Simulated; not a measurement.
# LuBi2O4Br, a composed functional: a self-consistent calculation at fixed positions

Program: an electronic-structure code (development build), plane waves with its own PAW datasets. The cell is strained, with displaced atoms. It was generated, and needn't be a real material.

## Input

Lengths are in Å, energies in eV and positions fractional. Keys for the starting density, mixing and convergence are left out.

```yaml
crystal:
  lattice:
    - [3.984375, -0.004135, 0.044882]
    - [-0.004135, 3.870959, -0.0641]
    - [0.106573, -0.152205, 9.602889]
  atoms:
    - { symbol: Lu, position: [0.016061, 0.989184, 0.006986] }
    - { symbol: Bi, position: [0.519238, 0.494477, 0.724294] }
    - { symbol: Bi, position: [0.509706, 0.490517, 0.27092] }
    - { symbol: O, position: [0.478314, 0.990776, 0.84942] }
    - { symbol: O, position: [0.026838, 0.545406, 0.869832] }
    - { symbol: O, position: [0.487669, 0.997041, 0.14627] }
    - { symbol: O, position: [0.024074, 0.503608, 0.128542] }
    - { symbol: Br, position: [0.004504, 0.999677, 0.51347] }
kpoints:
  mp_grid: { grid: [5, 5, 2], shift: [0.0, 0.0, 0.5] }
magnetization:
  spin_polarized: false
scf:
  occupations: { method: fermi_dirac }
  lower_state_search: "off"
hamiltonian:
  pseudopotentials: { kind: paw }
  xc: { exchange: pbe, correlation: lda }
basis:
  ecutwfc: 420
```

## Result

- Free energy: -44934.0718 eV per cell, -5616.7590 eV per atom (its zero depends on the PAW datasets)
- Energy extrapolated to zero smearing: -44934.0716 eV per cell
- Valence electrons: 86
- k-points at the start of the run: 25
- Spin: not polarised

Electrons near each atom are the smooth valence density's integral over a sphere (radii in Å: Lu 1.40, Bi 1.40, O 0.95, Br 1.40). The spheres may overlap, only waves up to 11 Å⁻¹ are summed, and the values aren't ionic charges.

| Atom | Electrons |
|---|---|
| Lu 1 | 22.95 |
| Bi 2 | 12.60 |
| Bi 3 | 12.61 |
| O 4 | 5.67 |
| O 5 | 5.67 |
| O 6 | 5.69 |
| O 7 | 5.68 |
| Br 8 | 6.11 |

Long-wave Fourier components of the smooth valence density, as its integral over the cell times exp(-iG·r), in electrons:

| h k l | d, Å | Re | Im |
|---|---|---|---|
| 0 0 1 | 9.597 | 28.4 | -0.36 |
| 0 0 2 | 4.799 | 0.80 | -3.37 |
| 1 0 0 | 3.984 | 4.12 | -3.07 |
| 0 1 0 | 3.869 | 4.36 | 2.38 |
| 1 0 1 | 3.709 | 18.5 | -4.29 |
| 1 0 -1 | 3.651 | 19.0 | -3.36 |
| 0 1 -1 | 3.630 | 18.3 | 2.95 |
| 0 1 1 | 3.549 | 15.6 | 2.35 |
| 0 0 3 | 3.199 | 5.45 | -1.67 |
| 1 0 2 | 3.099 | 38.4 | -4.37 |
| 0 1 -2 | 3.061 | 34.6 | 3.14 |
| 1 0 -2 | 3.032 | 37.0 | -1.34 |
| 0 1 2 | 2.966 | 31.3 | 0.23 |
| 1 -1 0 | 2.778 | 15.8 | -5.41 |

This state isn't known to be the ground state.
